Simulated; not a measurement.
# KErTe2, a composed functional: a self-consistent calculation at fixed positions

Program: an electronic-structure code (development build), plane waves with its own PAW datasets. The cell matches entry 2000778 of the Crystallography Open Database, at 1.039 times its volume per atom.

## Input

Lengths are in Å, energies in eV and positions fractional. Keys for the starting density, mixing and convergence are left out.

```yaml
crystal:
  lattice:
    - [2.23342975, 1.28947396, 8.19430687]
    - [-2.23342975, 1.28947396, 8.19430687]
    - [0.0, -2.57893778, 8.19430687]
  atoms:
    - { symbol: K, position: [0.5, 0.5, 0.5] }
    - { symbol: Er, position: [0.0, 0.0, 0.0] }
    - { symbol: Te, position: [0.26353, 0.26353, 0.26353] }
    - { symbol: Te, position: [0.73647, 0.73647, 0.73647] }
kpoints:
  mp_grid: { grid: [5, 5, 5], shift: [0.0, 0.0, 0.0] }
magnetization:
  spin_polarized: false
scf:
  occupations: { method: fermi_dirac }
  lower_state_search: "off"
hamiltonian:
  pseudopotentials: { kind: paw }
  xc: { exchange: { pbe: 0.23, slater: 0.77 }, correlation: lyp }
basis:
  ecutwfc: 420
```

## Result

- Free energy: -26964.2470 eV per cell, -6741.0618 eV per atom (its zero depends on the PAW datasets)
- Energy extrapolated to zero smearing: -26963.9510 eV per cell
- Valence electrons: 63
- k-points at the start of the run: 19
- Spin: not polarised

Electrons near each atom are the smooth valence density's integral over a sphere (radii in Å: K 1.40, Er 1.40, Te 1.40). The spheres may overlap, only waves up to 11 Å⁻¹ are summed, and the values aren't ionic charges.

| Atom | Electrons |
|---|---|
| K 1 | 7.83 |
| Er 2 | 19.91 |
| Te 3 | 14.18 |
| Te 4 | 14.18 |

Long-wave Fourier components of the smooth valence density, as its integral over the cell times exp(-iG·r), in electrons:

| h k l | d, Å | Re | Im |
|---|---|---|---|
| 1 1 1 | 8.194 | 19.8 | 0.00 |
| 2 2 2 | 4.097 | 2.70 | 0.00 |
| 0 0 1 | 3.821 | 8.56 | 0.00 |
| 0 1 0 | 3.821 | 8.56 | 0.00 |
| 1 0 0 | 3.821 | 8.56 | 0.00 |
| 1 1 0 | 3.690 | 0.37 | 0.00 |
| 0 1 1 | 3.690 | 0.37 | 0.00 |
| 1 0 1 | 3.690 | 0.37 | 0.00 |
| 1 2 1 | 3.274 | 39.8 | 0.00 |
| 2 1 1 | 3.274 | 39.8 | 0.00 |
| 1 1 2 | 3.274 | 39.8 | 0.00 |
| 2 2 1 | 3.040 | 1.69 | 0.00 |
| 1 2 2 | 3.040 | 1.69 | 0.00 |
| 2 1 2 | 3.040 | 1.69 | 0.00 |

This state isn't known to be the ground state.
